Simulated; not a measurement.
# Li2Pd2K2O6, r2SCAN with spin-orbit coupling: a self-consistent calculation at fixed positions

Program: an electronic-structure code (development build), plane waves with its own PAW datasets. The cell is a known structure type with other elements put in, then strained and with its atoms displaced. It was generated, and needn't be a real material.

## Input

Lengths are in Å, energies in eV and positions fractional. Keys for the starting density, mixing and convergence are left out.

```yaml
crystal:
  lattice:
    - [-0.090201, 3.679313, 0.014235]
    - [6.026968, -1.989903, -0.054604]
    - [1.740045, -0.068173, -6.683626]
  atoms:
    - { symbol: Li, position: [0.641818, 0.297818, 0.926863] }
    - { symbol: Li, position: [0.344958, 0.699341, 0.078267] }
    - { symbol: Pd, position: [0.010568, 0.008807, 0.22848] }
    - { symbol: Pd, position: [0.992367, 0.992235, 0.781502] }
    - { symbol: K, position: [0.364497, 0.723819, 0.558496] }
    - { symbol: K, position: [0.657329, 0.277259, 0.452346] }
    - { symbol: O, position: [0.834066, 0.665195, 0.863994] }
    - { symbol: O, position: [0.17484, 0.339213, 0.127296] }
    - { symbol: O, position: [0.498406, 0.999541, 0.803837] }
    - { symbol: O, position: [0.478046, 0.005265, 0.187508] }
    - { symbol: O, position: [0.150662, 0.290401, 0.734503] }
    - { symbol: O, position: [0.822606, 0.677246, 0.271989] }
kpoints:
  mp_grid: { grid: [5, 3, 3], shift: [0.0, 0.0, 0.0] }
magnetization:
  noncollinear: true
  spin_orbit: true
scf:
  occupations: { method: fermi_dirac, width: 0.131 }
hamiltonian:
  pseudopotentials: { kind: paw_fr }
  xc: r2scan
basis:
  ecutwfc: 500
```

## Result

- Free energy: -20856.4062 eV per cell, -1738.0339 eV per atom (its zero depends on the PAW datasets)
- Energy extrapolated to zero smearing: -20856.1454 eV per cell
- Valence electrons: 96
- k-points at the start of the run: 23
- Spin: spinor wavefunctions, with every site's spin moment under 0.01 μB

Electrons near each atom are the smooth valence density's integral over a sphere (radii in Å: Li 1.40, Pd 1.40, K 1.40, O 0.95). The spheres may overlap, only waves up to 11 Å⁻¹ are summed, and the values aren't ionic charges.

| Atom | Electrons |
|---|---|
| Li 1 | 2.98 |
| Li 2 | 2.96 |
| Pd 3 | 18.28 |
| Pd 4 | 18.72 |
| K 5 | 7.96 |
| K 6 | 7.99 |
| O 7 | 5.57 |
| O 8 | 5.55 |
| O 9 | 5.84 |
| O 10 | 5.83 |
| O 11 | 5.74 |
| O 12 | 5.60 |

Long-wave Fourier components of the smooth valence density, as its integral over the cell times exp(-iG·r), in electrons:

| h k l | d, Å | Re | Im |
|---|---|---|---|
| 0 0 1 | 6.670 | 5.86 | 0.55 |
| 0 1 0 | 5.772 | 28.6 | -0.56 |
| 0 1 1 | 5.062 | 5.42 | 0.73 |
| 0 1 -1 | 3.894 | 6.21 | -1.13 |
| 1 -1 0 | 3.550 | 16.7 | -0.78 |
| 1 0 0 | 3.457 | 15.9 | -0.26 |
| 0 0 2 | 3.335 | -29.5 | 0.76 |
| 0 1 2 | 3.279 | -29.4 | 0.56 |
| 1 -1 -1 | 3.253 | 11.4 | -0.34 |
| 1 0 1 | 3.162 | 8.43 | -1.08 |
| 1 -1 1 | 3.027 | 4.41 | -0.65 |
| 1 0 -1 | 2.984 | 5.37 | -1.43 |
| 0 2 1 | 2.941 | 8.69 | -1.38 |
| 0 2 0 | 2.886 | 8.23 | -1.64 |

A later search on this cell and these settings reached a state 32 meV per atom lower, so the state above isn't the ground state.
